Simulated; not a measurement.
# CoSe4SnCu2, PBE0: a self-consistent calculation at fixed positions

Program: an electronic-structure code (development build), plane waves with its own PAW datasets. The cell is strained, with displaced atoms. It was generated, and needn't be a real material.

## Input

Lengths are in Å, energies in eV and positions fractional. Keys for the starting density, mixing and convergence are left out.

```yaml
crystal:
  lattice:
    - [0.08848, 5.601101, -0.113562]
    - [5.506736, 0.08848, 0.031608]
    - [2.766057, 2.958146, -5.419172]
  atoms:
    - { symbol: Co, position: [0.970803, 0.991978, 0.043143] }
    - { symbol: Se, position: [0.408934, 0.388513, 0.718292] }
    - { symbol: Se, position: [0.607187, 0.089268, 0.277668] }
    - { symbol: Se, position: [0.909486, 0.86282, 0.749583] }
    - { symbol: Se, position: [0.080897, 0.64199, 0.26954] }
    - { symbol: Sn, position: [0.521007, 0.478264, 0.985538] }
    - { symbol: Cu, position: [0.80449, 0.269684, 0.407613] }
    - { symbol: Cu, position: [0.255769, 0.730961, 0.495683] }
kpoints:
  mp_grid: { grid: [3, 2, 2], shift: [0, 0, 0] }
magnetization:
  spin_polarized: false
scf:
  occupations: { method: fermi_dirac }
hamiltonian:
  pseudopotentials: { kind: paw }
  xc: pbe0
basis:
  ecutwfc: 420
```

## Result

The hybrid ran on the mesh above. Its free energy and density were then corrected to a 4×4×4 mesh, by adding the change that a PBE run showed between the two meshes.

- Free energy: -46281.7692 eV per cell, -5785.2212 eV per atom (its zero depends on the PAW datasets)
- Valence electrons: 133
- k-points at the start of the run: 8
- Spin: not polarised

Electrons near each atom are the smooth valence density's integral over a sphere (radii in Å: Co 1.39, Se 1.40, Sn 1.40, Cu 1.40). The spheres may overlap, only waves up to 11 Å⁻¹ are summed, and the values aren't ionic charges.

| Atom | Electrons |
|---|---|
| Co 1 | 16.83 |
| Se 2 | 15.24 |
| Se 3 | 15.57 |
| Se 4 | 15.18 |
| Se 5 | 15.36 |
| Sn 6 | 12.40 |
| Cu 7 | 18.93 |
| Cu 8 | 19.01 |

Long-wave Fourier components of the smooth valence density, as its integral over the cell times exp(-iG·r), in electrons:

| h k l | d, Å | Re | Im |
|---|---|---|---|
| 0 0 1 | 5.375 | -12.6 | -12.9 |
| 1 0 1 | 5.050 | 12.5 | -0.69 |
| 0 1 0 | 4.925 | 1.37 | 4.27 |
| 1 0 0 | 4.881 | 10.2 | 5.01 |
| 0 1 1 | 4.875 | 1.71 | -9.78 |
| 1 1 1 | 3.989 | -8.37 | 2.47 |
| 1 -1 0 | 3.862 | -8.03 | -3.22 |
| 1 1 2 | 3.235 | 46.1 | -36.2 |
| 1 -1 1 | 3.194 | 52.9 | 44.0 |
| 1 1 0 | 3.172 | 48.5 | 41.3 |
| 1 -1 -1 | 3.082 | 43.6 | -52.9 |
| 1 0 2 | 3.076 | -12.0 | -8.36 |
| 0 1 -1 | 3.020 | 14.3 | 4.96 |
| 0 1 2 | 2.986 | 9.31 | -1.38 |

This state isn't known to be the ground state.
